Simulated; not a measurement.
# Ti4O11Ca4, PBEsol: a self-consistent calculation at fixed positions

Program: an electronic-structure code (development build), plane waves with its own PAW datasets. The cell is a crystal's, with a point defect. It was generated, and needn't be a real material.

## Input

Lengths are in Å, energies in eV and positions fractional. Keys for the starting density, mixing and convergence are left out.

```yaml
crystal:
  lattice:
    - [3.86737433, 3.86737433, 0.0]
    - [-3.86737433, 3.86737433, 0.0]
    - [0.0, 0.0, 7.73474866]
  atoms:
    - { symbol: Ti, position: [0.0, 0.0, 0.0] }
    - { symbol: Ti, position: [0.0, 0.0, 0.5] }
    - { symbol: Ti, position: [0.5, 0.5, 0.001443631], spin: 1.0 }
    - { symbol: Ti, position: [0.5, 0.5, 0.498556369], spin: 1.0 }
    - { symbol: O, position: [0.25, 0.75, 0.0] }
    - { symbol: O, position: [0.25, 0.75, 0.5] }
    - { symbol: O, position: [0.75, 0.25, 0.0] }
    - { symbol: O, position: [0.75, 0.25, 0.5] }
    - { symbol: O, position: [0.25, 0.25, 0.0] }
    - { symbol: O, position: [0.25, 0.25, 0.5] }
    - { symbol: O, position: [0.75, 0.75, 0.0] }
    - { symbol: O, position: [0.75, 0.75, 0.5] }
    - { symbol: O, position: [0.0, 0.0, 0.25] }
    - { symbol: O, position: [0.0, 0.0, 0.75] }
    - { symbol: O, position: [0.5, 0.5, 0.25] }
    - { symbol: Ca, position: [0.5, 0.0, 0.25] }
    - { symbol: Ca, position: [0.5, 0.0, 0.75] }
    - { symbol: Ca, position: [0.0, 0.5, 0.25] }
    - { symbol: Ca, position: [0.0, 0.5, 0.75] }
kpoints:
  mp_grid: { grid: [4, 4, 3], shift: [0.0, 0.0, 0.5] }
magnetization:
  spin_polarized: true
scf:
  occupations: { method: fermi_dirac, width: 0.0482 }
hamiltonian:
  pseudopotentials: { kind: paw }
  xc: pbesol
basis:
  ecutwfc: 420
```

## Result

- Free energy: -23269.5820 eV per cell, -1224.7148 eV per atom (its zero depends on the PAW datasets)
- Energy extrapolated to zero smearing: -23269.5620 eV per cell
- Valence electrons: 154
- k-points at the start of the run: 12
- Spin: collinear, with every site's spin moment under 0.01 μB

Electrons near each atom are the smooth valence density's integral over a sphere (radii in Å: Ti 1.40, O 0.95, Ca 1.40). The spheres may overlap, only waves up to 11 Å⁻¹ are summed, and the values aren't ionic charges.

| Atom | Electrons |
|---|---|
| Ti 1 | 12.29 |
| Ti 2 | 12.29 |
| Ti 3 | 12.00 |
| Ti 4 | 12.00 |
| O 5 | 5.71 |
| O 6 | 5.71 |
| O 7 | 5.71 |
| O 8 | 5.71 |
| O 9 | 5.71 |
| O 10 | 5.71 |
| O 11 | 5.71 |
| O 12 | 5.71 |
| O 13 | 5.72 |
| O 14 | 5.72 |
| O 15 | 5.71 |
| Ca 16 | 8.36 |
| Ca 17 | 8.38 |
| Ca 18 | 8.36 |
| Ca 19 | 8.38 |

Long-wave Fourier components of the smooth valence density, as its integral over the cell times exp(-iG·r), in electrons:

| h k l | d, Å | Re | Im |
|---|---|---|---|
| 0 0 1 | 7.735 | 0.00 | -5.93 |
| 0 1 0 | 5.469 | 5.52 | 0.00 |
| 1 0 0 | 5.469 | 5.52 | 0.00 |
| 0 1 1 | 4.466 | 0.00 | 5.44 |
| 0 1 -1 | 4.466 | 0.00 | -5.44 |
| 1 0 1 | 4.466 | 0.00 | 5.44 |
| 1 0 -1 | 4.466 | 0.00 | -5.44 |
| 0 0 2 | 3.867 | 32.7 | 0.00 |
| 1 1 0 | 3.867 | 22.6 | 0.00 |
| 1 -1 0 | 3.867 | 22.6 | 0.00 |
| 1 1 1 | 3.459 | 0.00 | -4.97 |
| 1 1 -1 | 3.459 | 0.00 | 4.97 |
| 1 -1 1 | 3.459 | 0.00 | -4.97 |
| 1 -1 -1 | 3.459 | 0.00 | 4.97 |

This state isn't known to be the ground state.
